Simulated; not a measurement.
# As2CaZn2, PBE: a self-consistent calculation at fixed positions

Program: an electronic-structure code (development build), plane waves with its own PAW datasets. The cell matches entry 7221219 of the Crystallography Open Database, at 1.049 times its volume per atom.

## Input

Lengths are in Å, energies in eV and positions fractional. Keys for the starting density, mixing and convergence are left out.

```yaml
crystal:
  lattice:
    - [4.229213, 0.0, 0.0]
    - [-2.114607, 3.662609, 0.0]
    - [0.0, 0.0, 7.123207]
  atoms:
    - { symbol: As, position: [0.3333, 0.6667, 0.2583] }
    - { symbol: As, position: [0.6667, 0.3333, 0.7417] }
    - { symbol: Ca, position: [0.0, 0.0, 0.0] }
    - { symbol: Zn, position: [0.3333, 0.6667, 0.6303] }
    - { symbol: Zn, position: [0.6667, 0.3333, 0.3697] }
kpoints:
  mp_grid: { grid: [5, 5, 3], shift: [0.0, 0.0, 0.5] }
magnetization:
  spin_polarized: false
scf:
  occupations: { method: gaussian, width: 0.2306 }
  lower_state_search: "off"
hamiltonian:
  pseudopotentials: { kind: paw }
  xc: pbe
basis:
  ecutwfc: 420
```

## Result

- Free energy: -18170.4366 eV per cell, -3634.0873 eV per atom (its zero depends on the PAW datasets)
- Energy extrapolated to zero smearing: -18170.4346 eV per cell
- Valence electrons: 64
- k-points at the start of the run: 24
- Spin: not polarised

Electrons near each atom are the smooth valence density's integral over a sphere (radii in Å: As 1.40, Ca 1.40, Zn 1.40). The spheres may overlap, only waves up to 11 Å⁻¹ are summed, and the values aren't ionic charges.

| Atom | Electrons |
|---|---|
| As 1 | 14.20 |
| As 2 | 14.20 |
| Ca 3 | 8.40 |
| Zn 4 | 11.24 |
| Zn 5 | 11.24 |

Long-wave Fourier components of the smooth valence density, as its integral over the cell times exp(-iG·r), in electrons:

| h k l | d, Å | Re | Im |
|---|---|---|---|
| 0 0 1 | 7.123 | -7.91 | 0.00 |
| 0 1 0 | 3.663 | -14.2 | 0.00 |
| 1 0 0 | 3.663 | -14.2 | 0.00 |
| 1 -1 0 | 3.663 | -14.2 | 0.00 |
| 0 0 2 | 3.562 | -17.1 | 0.00 |
| 0 1 1 | 3.257 | 19.8 | 0.00 |
| 0 1 -1 | 3.257 | 5.17 | 0.00 |
| 1 0 1 | 3.257 | 5.17 | 0.00 |
| 1 0 -1 | 3.257 | 19.8 | 0.00 |
| 1 -1 1 | 3.257 | 19.8 | 0.00 |
| 1 -1 -1 | 3.257 | 5.18 | 0.00 |
| 0 1 2 | 2.553 | 25.9 | 0.00 |
| 0 1 -2 | 2.553 | 2.64 | 0.00 |
| 1 0 2 | 2.553 | 2.64 | 0.00 |

This state isn't known to be the ground state.
